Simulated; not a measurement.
# Sr2H2Ge2Ga2, PBE: a self-consistent calculation at fixed positions

Program: an electronic-structure code (development build), plane waves with its own PAW datasets. The cell is strained, with displaced atoms. It was generated, and needn't be a real material.

## Input

Lengths are in Å, energies in eV and positions fractional. Keys for the starting density, mixing and convergence are left out.

```yaml
crystal:
  lattice:
    - [4.263416, 0.005991, -5.007552]
    - [-2.156377, 3.737718, -0.025369]
    - [4.279256, -0.053817, 5.021011]
  atoms:
    - { symbol: Sr, position: [0.987108, 0.00176, 0.99329] }
    - { symbol: Sr, position: [0.511054, 0.984378, 0.506947] }
    - { symbol: H, position: [0.375696, 0.309595, 0.283987] }
    - { symbol: H, position: [0.894736, 0.318933, 0.784929] }
    - { symbol: Ge, position: [0.45756, 0.686358, 0.85804] }
    - { symbol: Ge, position: [0.977554, 0.682457, 0.40529] }
    - { symbol: Ga, position: [0.069712, 0.3291, 0.612466] }
    - { symbol: Ga, position: [0.564863, 0.300853, 0.126844] }
kpoints:
  mp_grid: { grid: [3, 5, 3], shift: [0.0, 0.5, 0.0] }
magnetization:
  spin_polarized: false
scf:
  occupations: { method: fermi_dirac }
  lower_state_search: "off"
hamiltonian:
  pseudopotentials: { kind: paw }
  xc: pbe
basis:
  ecutwfc: 420
```

## Result

- Free energy: -23279.5536 eV per cell, -2909.9442 eV per atom (its zero depends on the PAW datasets)
- Energy extrapolated to zero smearing: -23279.5499 eV per cell
- Valence electrons: 76
- k-points at the start of the run: 23
- Spin: not polarised

Electrons near each atom are the smooth valence density's integral over a sphere (radii in Å: Sr 1.40, H 0.66, Ge 1.40, Ga 1.40). The spheres may overlap, only waves up to 11 Å⁻¹ are summed, and the values aren't ionic charges.

| Atom | Electrons |
|---|---|
| Sr 1 | 8.02 |
| Sr 2 | 8.07 |
| H 3 | 0.66 |
| H 4 | 0.68 |
| Ge 5 | 13.02 |
| Ge 6 | 13.02 |
| Ga 7 | 12.26 |
| Ga 8 | 12.11 |

Long-wave Fourier components of the smooth valence density, as its integral over the cell times exp(-iG·r), in electrons:

| h k l | d, Å | Re | Im |
|---|---|---|---|
| 1 0 0 | 5.951 | 0.21 | -0.76 |
| 0 0 1 | 5.933 | -3.21 | 2.66 |
| 1 0 -1 | 5.014 | -26.0 | 4.24 |
| 0 1 -1 | 3.981 | 6.02 | -1.40 |
| 1 -1 0 | 3.947 | -3.09 | 1.99 |
| 0 1 0 | 3.725 | -5.94 | 0.56 |
| 1 -1 1 | 3.723 | -14.4 | 2.14 |
| 1 0 1 | 3.688 | -9.64 | 2.76 |
| 2 0 -1 | 3.048 | -0.02 | 1.78 |
| 1 0 -2 | 3.041 | 5.93 | 0.32 |
| 1 1 -1 | 3.007 | 6.89 | -1.53 |
| 0 1 -2 | 3.002 | 41.2 | 2.40 |
| 2 -1 0 | 2.977 | 15.0 | -3.43 |
| 2 0 0 | 2.975 | 38.8 | -4.49 |

This state isn't known to be the ground state.
